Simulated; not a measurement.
# NiSnU, PBE +U: a self-consistent calculation at fixed positions

Program: an electronic-structure code (development build), plane waves with its own PAW datasets. The cell matches entry 1539410 of the Crystallography Open Database, at 1.039 times its volume per atom.

## Input

Lengths are in Å, energies in eV and positions fractional. Keys for the starting density, mixing and convergence are left out.

```yaml
crystal:
  lattice:
    - [0.0, 3.23303028, 3.23303028]
    - [3.23303028, 0.0, 3.23303028]
    - [3.23303028, 3.23303028, 0.0]
  atoms:
    - { symbol: Ni, position: [0.0, 0.0, 0.0] }
    - { symbol: Sn, position: [0.25, 0.25, 0.25] }
    - { symbol: U, position: [0.5, 0.5, 0.5] }
kpoints:
  mp_grid: { grid: [5, 5, 5], shift: [0.0, 0.0, 0.0] }
magnetization:
  spin_polarized: true
scf:
  occupations: { method: fermi_dirac }
hamiltonian:
  pseudopotentials: { kind: paw }
  xc: pbe
  hubbard:
    projectors: all-electron-ortho-atomic
    sites:
      - { species: Ni, l: d, u_eff: 4.7 }
      - { species: U, l: f, u_eff: 3.82 }
basis:
  ecutwfc: 420
```

## Result

- Free energy: -25949.2505 eV per cell, -8649.7502 eV per atom (its zero depends on the PAW datasets)
- Energy extrapolated to zero smearing: -25949.2379 eV per cell
- Valence electrons: 46
- k-points at the start of the run: 63 (the crystal's symmetry wasn't imposed)
- Spin: collinear
- Total spin moment of the cell: about 2.0 μB

Electrons near each atom are the smooth valence density's integral over a sphere (radii in Å: Ni 1.38, Sn 1.40, U 1.40). The spheres may overlap, only waves up to 11 Å⁻¹ are summed, and the values aren't ionic charges. The spin moments are the program's own, from other spheres that don't overlap.

| Atom | Electrons | Spin moment, μB |
|---|---|---|
| Ni 1 | 17.36 | -0.99 |
| Sn 2 | 12.82 | 0.00 |
| U 3 | 11.14 | 2.58 |

Long-wave Fourier components of the smooth valence density, as the integral over the cell of the density times exp(-iG·r), in electrons:

| h k l | d, Å | Re | Im |
|---|---|---|---|
| 0 0 1 | 3.733 | 7.46 | -9.67 |
| 0 1 0 | 3.733 | 7.41 | -9.68 |
| 1 0 0 | 3.733 | 7.40 | -9.68 |
| 1 1 1 | 3.733 | 7.40 | 9.68 |
| 0 1 1 | 3.233 | 11.6 | 0.02 |
| 1 0 1 | 3.233 | 11.6 | 0.02 |
| 1 1 0 | 3.233 | 11.6 | -0.02 |
| 1 2 1 | 2.286 | 20.9 | 0.01 |
| 2 1 1 | 2.286 | 20.9 | 0.00 |
| 0 1 -1 | 2.286 | 21.0 | 0.01 |
| 1 0 -1 | 2.286 | 21.1 | 0.00 |
| 1 1 2 | 2.286 | 21.1 | 0.00 |
| 1 -1 0 | 2.286 | 20.9 | -0.01 |
| 0 1 2 | 1.950 | 8.38 | 4.92 |

This state isn't known to be the ground state. An open f shell has many self-consistent states, and a run often ends in a higher one.
